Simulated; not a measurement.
# CoI2, a composed functional: a self-consistent calculation at fixed positions

Program: an electronic-structure code (development build), plane waves with its own PAW datasets. The cell matches entry 9009100 of the Crystallography Open Database, at 1.038 times its volume per atom.

## Input

Lengths are in Å, energies in eV and positions fractional. Keys for the starting density, mixing and convergence are left out.

```yaml
crystal:
  lattice:
    - [2.004943, 3.472662, 0.0]
    - [-2.004943, 3.472662, 0.0]
    - [0.0, 0.0, 6.733772]
  atoms:
    - { symbol: Co, position: [0.0, 0.0, 0.0], spin: 3.0 }
    - { symbol: I, position: [0.33333, 0.33334, 0.25], spin: 0.0 }
    - { symbol: I, position: [0.66667, 0.66666, 0.75], spin: 0.0 }
kpoints:
  mp_grid: { grid: [3, 3, 2], shift: [0, 0, 0] }
magnetization:
  spin_polarized: true
scf:
  occupations: { method: methfessel_paxton, width: 0.01 }
hamiltonian:
  pseudopotentials: { kind: paw }
  xc: { exchange: pbe, correlation: pbe, exx: { coeff: 0.237 } }
basis:
  ecutwfc: 420
```

## Result

The hybrid ran on the mesh above. Its free energy and density were then corrected to a 5×5×3 mesh, by adding the change that a PBE run showed between the two meshes.

- Free energy: -20158.8976 eV per cell, -6719.6325 eV per atom (its zero depends on the PAW datasets)
- Valence electrons: 51
- Spin: collinear
- Total spin moment of the cell: about 3.2 μB

Electrons near each atom are the smooth valence density's integral over a sphere (radii in Å: Co 1.39, I 1.40). The spheres may overlap, only waves up to 11 Å⁻¹ are summed, and the values aren't ionic charges. The spin moments are the program's own, from other spheres that don't overlap.

| Atom | Electrons | Spin moment, μB |
|---|---|---|
| Co 1 | 15.79 | 2.65 |
| I 2 | 15.12 | 0.12 |
| I 3 | 15.12 | 0.12 |

Long-wave Fourier components of the smooth valence density, as its integral over the cell times exp(-iG·r), in electrons:

| h k l | d, Å | Re | Im |
|---|---|---|---|
| 0 0 1 | 6.734 | 15.7 | 0.00 |
| 0 1 0 | 3.473 | 1.88 | 0.00 |
| 1 0 0 | 3.473 | 1.88 | 0.00 |
| 1 1 0 | 3.473 | 1.91 | 0.00 |
| 0 0 2 | 3.367 | -9.14 | 0.00 |
| 0 1 1 | 3.086 | -5.43 | 0.00 |
| 0 1 -1 | 3.086 | 30.5 | 0.00 |
| 1 0 1 | 3.086 | -5.43 | 0.00 |
| 1 0 -1 | 3.086 | 30.5 | 0.00 |
| 1 1 1 | 3.086 | 30.5 | 0.00 |
| 1 1 -1 | 3.086 | -5.38 | 0.00 |
| 0 1 2 | 2.417 | 19.0 | 0.00 |
| 0 1 -2 | 2.417 | 19.2 | 0.00 |
| 1 0 2 | 2.417 | 19.0 | 0.00 |

This state isn't known to be the ground state.
